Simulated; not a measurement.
# CaSi2, r2SCAN: a self-consistent calculation at fixed positions

Program: an electronic-structure code (development build), plane waves with its own PAW datasets. The cell matches entry 1536814 of the Crystallography Open Database, at 1.002 times its volume per atom.

## Input

Lengths are in Å, energies in eV and positions fractional. Keys for the starting density, mixing and convergence are left out.

```yaml
crystal:
  lattice:
    - [3.85239099, 0.0, 0.0]
    - [-1.9261955, 3.33627066, 0.0]
    - [0.0, 0.0, 5.20322939]
  atoms:
    - { symbol: Ca, position: [0.0, 0.0, 0.0] }
    - { symbol: Si, position: [0.3333, 0.6667, 0.4] }
    - { symbol: Si, position: [0.6667, 0.3333, 0.6] }
kpoints:
  mp_grid: { grid: [5, 5, 4], shift: [0.0, 0.0, 0.5] }
magnetization:
  spin_polarized: false
scf:
  occupations: { method: gaussian, width: 0.1617 }
  lower_state_search: "off"
hamiltonian:
  pseudopotentials: { kind: paw }
  xc: r2scan
basis:
  ecutwfc: 500
```

## Result

- Free energy: -3100.8847 eV per cell, -1033.6282 eV per atom (its zero depends on the PAW datasets)
- Energy extrapolated to zero smearing: -3100.8823 eV per cell
- Valence electrons: 18
- k-points at the start of the run: 30
- Spin: not polarised

Electrons near each atom are the smooth valence density's integral over a sphere (radii in Å: Ca 1.40, Si 1.40). The spheres may overlap, only waves up to 11 Å⁻¹ are summed, and the values aren't ionic charges.

| Atom | Electrons |
|---|---|
| Ca 1 | 8.43 |
| Si 2 | 3.38 |
| Si 3 | 3.38 |

Long-wave Fourier components of the smooth valence density, as the integral over the cell of the density times exp(-iG·r), in electrons:

| h k l | d, Å | Re | Im |
|---|---|---|---|
| 0 0 1 | 5.203 | 3.56 | 0.00 |
| 1 0 0 | 3.336 | 4.54 | 0.00 |
| 0 1 0 | 3.336 | 4.54 | 0.00 |
| 1 -1 0 | 3.336 | 4.54 | 0.00 |
| 0 1 1 | 2.808 | 6.92 | 0.00 |
| 0 1 -1 | 2.808 | 5.00 | 0.00 |
| 1 0 1 | 2.808 | 5.00 | 0.00 |
| 1 0 -1 | 2.808 | 6.92 | 0.00 |
| 1 -1 1 | 2.808 | 6.92 | 0.00 |
| 1 -1 -1 | 2.808 | 5.00 | 0.00 |
| 0 0 2 | 2.602 | 5.25 | 0.00 |
| 1 0 2 | 2.052 | 3.77 | 0.00 |
| 1 0 -2 | 2.052 | 3.82 | 0.00 |
| 0 1 2 | 2.052 | 3.82 | 0.00 |

This state isn't known to be the ground state.
